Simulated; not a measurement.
# Sc3OsAsC3, r2SCAN: a self-consistent calculation at fixed positions

Program: an electronic-structure code (development build), plane waves with its own PAW datasets. The cell is a crystal's, with a point defect. It was generated, and needn't be a real material.

## Input

Lengths are in Å, energies in eV and positions fractional. Keys for the starting density, mixing and convergence are left out.

```yaml
crystal:
  lattice:
    - [-0.003318, 4.78127, 0.02882]
    - [3.584225, -0.002465, 0.025616]
    - [1.742884, 2.349651, -6.66235]
  atoms:
    - { symbol: Sc, position: [0.496572, 0.002609, 0.999206] }
    - { symbol: Sc, position: [0.19161, 0.196464, 0.619692] }
    - { symbol: Sc, position: [0.80839, 0.814213, 0.381462] }
    - { symbol: Os, position: [0.998398, 0.502152, 0.999177] }
    - { symbol: As, position: [0.530823, 0.373904, 0.255732] }
    - { symbol: C, position: [0.208804, 0.367034, 0.255612] }
    - { symbol: C, position: [0.468386, 0.631062, 0.743996] }
    - { symbol: C, position: [0.790468, 0.629912, 0.74453] }
kpoints:
  mp_grid: { grid: [4, 5, 3], shift: [0.0, 0.5, 0.0] }
magnetization:
  spin_polarized: false
scf:
  occupations: { method: fermi_dirac }
  lower_state_search: "off"
hamiltonian:
  pseudopotentials: { kind: paw }
  xc: r2scan
basis:
  ecutwfc: 500
```

## Result

- Free energy: -23438.9765 eV per cell, -2929.8721 eV per atom (its zero depends on the PAW datasets)
- Energy extrapolated to zero smearing: -23438.9196 eV per cell
- Valence electrons: 76
- k-points at the start of the run: 31
- Spin: not polarised

Electrons near each atom are the smooth valence density's integral over a sphere (radii in Å: Sc 1.40, Os 1.40, As 1.40, C 1.06). The spheres may overlap, only waves up to 11 Å⁻¹ are summed, and the values aren't ionic charges.

| Atom | Electrons |
|---|---|
| Sc 1 | 9.66 |
| Sc 2 | 9.52 |
| Sc 3 | 9.65 |
| Os 4 | 14.84 |
| As 5 | 15.70 |
| C 6 | 4.38 |
| C 7 | 3.81 |
| C 8 | 3.82 |

Long-wave Fourier components of the smooth valence density, as its integral over the cell times exp(-iG·r), in electrons:

| h k l | d, Å | Re | Im |
|---|---|---|---|
| 0 0 1 | 6.689 | 8.86 | -9.90 |
| 1 0 0 | 4.519 | -3.52 | 1.70 |
| 1 0 1 | 4.485 | 7.65 | 8.82 |
| 0 1 0 | 3.474 | -11.4 | -6.05 |
| 0 1 1 | 3.450 | -11.3 | 5.86 |
| 0 0 2 | 3.344 | -0.59 | 0.75 |
| 1 0 -1 | 3.281 | -6.12 | -8.04 |
| 1 0 2 | 3.242 | 2.67 | -1.92 |
| 1 -1 0 | 2.870 | 6.48 | -6.25 |
| 1 1 1 | 2.866 | 6.17 | -6.86 |
| 0 1 -1 | 2.813 | -0.93 | -4.82 |
| 0 1 2 | 2.774 | -0.99 | 5.41 |
| 1 1 0 | 2.652 | -16.2 | 4.34 |
| 1 -1 1 | 2.641 | -27.9 | -4.69 |

This state isn't known to be the ground state.
